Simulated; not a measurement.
# Ni8Dy2Sn2, PBE: a self-consistent calculation at fixed positions

Program: an electronic-structure code (development build), plane waves with its own PAW datasets. The cell is a known structure type with other elements put in, at an estimated volume. It was generated, and needn't be a real material.

## Input

Lengths are in Å, energies in eV and positions fractional. Keys for the starting density, mixing and convergence are left out.

```yaml
crystal:
  lattice:
    - [0.0, 7.11909512, 7.11909512]
    - [3.55954756, 0.0, 3.55954756]
    - [3.55954756, 3.55954756, 0.0]
  atoms:
    - { symbol: Ni, position: [0.3125, 0.625, 0.625], spin: 2.0 }
    - { symbol: Ni, position: [0.8125, 0.625, 0.625], spin: -2.0 }
    - { symbol: Ni, position: [0.0625, 0.625, 0.625], spin: 2.0 }
    - { symbol: Ni, position: [0.5625, 0.625, 0.625], spin: -2.0 }
    - { symbol: Ni, position: [0.3125, 0.625, 0.125], spin: 2.0 }
    - { symbol: Ni, position: [0.8125, 0.625, 0.125], spin: -2.0 }
    - { symbol: Ni, position: [0.3125, 0.125, 0.625], spin: 2.0 }
    - { symbol: Ni, position: [0.8125, 0.125, 0.625], spin: -2.0 }
    - { symbol: Dy, position: [0.0, 0.0, 0.0], spin: 5.0 }
    - { symbol: Dy, position: [0.5, 0.0, 0.0], spin: -5.0 }
    - { symbol: Sn, position: [0.125, 0.25, 0.25], spin: 0.0 }
    - { symbol: Sn, position: [0.625, 0.25, 0.25], spin: 0.0 }
kpoints:
  mp_grid: { grid: [3, 5, 5], shift: [0.5, 0.0, 0.0] }
magnetization:
  spin_polarized: true
scf:
  occupations: { method: cold, width: 0.0325 }
hamiltonian:
  pseudopotentials: { kind: paw }
  xc: pbe
basis:
  ecutwfc: 420
```

## Result

- Free energy: -79981.0259 eV per cell, -6665.0855 eV per atom (its zero depends on the PAW datasets)
- Energy extrapolated to zero smearing: -79981.0260 eV per cell
- Valence electrons: 212
- k-points at the start of the run: 24
- Spin: collinear

Electrons near each atom are the smooth valence density's integral over a sphere (radii in Å: Ni 1.38, Dy 1.40, Sn 1.40). The spheres may overlap, only waves up to 11 Å⁻¹ are summed, and the values aren't ionic charges. The spin moments are the program's own, from other spheres that don't overlap.

| Atom | Electrons | Spin moment, μB |
|---|---|---|
| Ni 1 | 17.77 | -0.03 |
| Ni 2 | 17.77 | 0.03 |
| Ni 3 | 17.77 | 0.00 |
| Ni 4 | 17.77 | -0.01 |
| Ni 5 | 17.77 | -0.02 |
| Ni 6 | 17.77 | 0.02 |
| Ni 7 | 17.77 | -0.02 |
| Ni 8 | 17.77 | 0.02 |
| Dy 9 | 17.95 | 4.74 |
| Dy 10 | 17.95 | -4.74 |
| Sn 11 | 12.27 | 0.00 |
| Sn 12 | 12.27 | 0.00 |

Long-wave Fourier components of the smooth valence density, as its integral over the cell times exp(-iG·r), in electrons:

| h k l | d, Å | Re | Im |
|---|---|---|---|
| 0 1 0 | 4.110 | -13.1 | 23.2 |
| 2 0 0 | 4.110 | -13.1 | 23.2 |
| 2 1 1 | 4.110 | -13.1 | -23.2 |
| 0 0 1 | 4.110 | -13.1 | 23.2 |
| 0 1 1 | 3.559 | 9.51 | 0.00 |
| 2 0 1 | 3.559 | 9.51 | 0.00 |
| 2 1 0 | 3.559 | 9.51 | 0.00 |
| 2 1 2 | 2.517 | 35.5 | 0.00 |
| 2 2 1 | 2.517 | 35.5 | 0.00 |
| 2 -1 0 | 2.517 | 35.5 | 0.00 |
| 4 1 1 | 2.517 | 35.5 | 0.00 |
| 0 1 -1 | 2.517 | 35.5 | 0.00 |
| 2 0 -1 | 2.517 | 35.5 | 0.00 |
| 0 2 1 | 2.147 | 49.9 | 42.7 |

This state isn't known to be the ground state. An open f shell has many self-consistent states, and a run often ends in a higher one.
